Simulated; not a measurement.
# Cl8Li6CoO4C4H2K2, a composed functional: a self-consistent calculation at fixed positions

Program: an electronic-structure code (development build), plane waves with its own PAW datasets. The cell is a stack of two films. It was generated, and needn't be a real material.

## Input

Lengths are in Å, energies in eV and positions fractional. Keys for the starting density, mixing and convergence are left out.

```yaml
crystal:
  lattice:
    - [6.61948, -0.025682, -0.03234]
    - [-0.696412, -9.245079, 0.26739]
    - [-0.03454, -0.20234, 7.329736]
  atoms:
    - { symbol: Cl, position: [0.68135, 0.242285, 0.156486] }
    - { symbol: Cl, position: [0.423897, 0.503381, 0.44482] }
    - { symbol: Cl, position: [0.687733, 0.749986, 0.144364] }
    - { symbol: Cl, position: [0.432658, 0.002615, 0.425342] }
    - { symbol: Cl, position: [0.931104, 0.993953, 0.441072] }
    - { symbol: Cl, position: [0.945913, 0.502708, 0.443508] }
    - { symbol: Cl, position: [0.183461, 0.237696, 0.13394] }
    - { symbol: Cl, position: [0.176397, 0.744308, 0.14232] }
    - { symbol: Li, position: [0.19797, 0.992483, 0.127096] }
    - { symbol: Li, position: [0.939267, 0.752507, 0.451574] }
    - { symbol: Li, position: [0.175968, 0.48587, 0.151266] }
    - { symbol: Li, position: [0.939008, 0.246405, 0.434806] }
    - { symbol: Li, position: [0.415739, 0.249953, 0.443292] }
    - { symbol: Li, position: [0.440422, 0.742634, 0.432219] }
    - { symbol: Co, position: [0.68654, 0.997652, 0.156935] }
    - { symbol: O, position: [0.799362, 0.062363, 0.672646] }
    - { symbol: O, position: [0.604576, 0.664019, 0.916634] }
    - { symbol: O, position: [0.398443, 0.004087, 0.754134] }
    - { symbol: O, position: [0.030338, 0.726896, 0.876734] }
    - { symbol: C, position: [0.630139, 0.113118, 0.752532] }
    - { symbol: C, position: [0.808979, 0.625855, 0.867516] }
    - { symbol: C, position: [0.615089, 0.291473, 0.816475] }
    - { symbol: C, position: [0.806983, 0.428783, 0.792624] }
    - { symbol: H, position: [0.454546, 0.331693, 0.874923] }
    - { symbol: H, position: [0.980411, 0.405157, 0.727501] }
    - { symbol: K, position: [0.076388, 0.004064, 0.849792] }
    - { symbol: K, position: [0.338068, 0.733854, 0.742736] }
kpoints:
  mp_grid: { grid: [3, 2, 3], shift: [0.0, 0.0, 0.0] }
magnetization:
  spin_polarized: false
scf:
  occupations: { method: gaussian, width: 0.0127 }
  lower_state_search: "off"
hamiltonian:
  pseudopotentials: { kind: paw }
  xc: { exchange: rpbe, correlation: lyp }
basis:
  ecutwfc: 420
```

## Result

- Free energy: -21448.0657 eV per cell, -794.3728 eV per atom (its zero depends on the PAW datasets)
- Energy extrapolated to zero smearing: -21448.0645 eV per cell
- Valence electrons: 151
- k-points at the start of the run: 10
- Spin: not polarised

Electrons near each atom are the smooth valence density's integral over a sphere (radii in Å: Cl 1.28, Li 1.40, Co 1.39, O 0.95, C 1.06, H 0.66, K 1.40). The spheres may overlap, only waves up to 11 Å⁻¹ are summed, and the values aren't ionic charges.

| Atom | Electrons |
|---|---|
| Cl 1 | 6.26 |
| Cl 2 | 6.28 |
| Cl 3 | 6.30 |
| Cl 4 | 6.26 |
| Cl 5 | 6.34 |
| Cl 6 | 6.28 |
| Cl 7 | 6.29 |
| Cl 8 | 6.32 |
| Li 9 | 2.97 |
| Li 10 | 2.73 |
| Li 11 | 2.62 |
| Li 12 | 2.65 |
| Li 13 | 2.65 |
| Li 14 | 2.84 |
| Co 15 | 16.25 |
| O 16 | 5.77 |
| O 17 | 5.67 |
| O 18 | 5.50 |
| O 19 | 5.53 |
| C 20 | 3.87 |
| C 21 | 3.64 |
| C 22 | 3.63 |
| C 23 | 3.48 |
| H 24 | 0.71 |
| H 25 | 0.68 |
| K 26 | 8.04 |
| K 27 | 8.03 |

Long-wave Fourier components of the smooth valence density, as its integral over the cell times exp(-iG·r), in electrons:

| h k l | d, Å | Re | Im |
|---|---|---|---|
| 0 1 0 | 9.237 | 26.3 | 10.6 |
| 0 0 1 | 7.321 | 10.9 | -3.98 |
| 1 0 0 | 6.603 | -4.90 | 14.5 |
| 0 1 1 | 5.901 | 0.33 | 3.42 |
| 0 1 -1 | 5.587 | 11.3 | 12.0 |
| 1 -1 0 | 5.561 | -12.5 | 6.16 |
| 1 1 0 | 5.200 | 3.68 | 10.3 |
| 1 0 -1 | 4.916 | -5.06 | 4.89 |
| 1 0 1 | 4.890 | 5.39 | 8.17 |
| 0 2 0 | 4.618 | 11.8 | -13.5 |
| 1 -1 -1 | 4.513 | -13.3 | 0.20 |
| 1 -1 1 | 4.349 | 20.8 | -7.51 |
| 1 1 1 | 4.295 | 11.5 | 15.7 |
| 1 1 -1 | 4.186 | -17.3 | -13.0 |

This state isn't known to be the ground state.
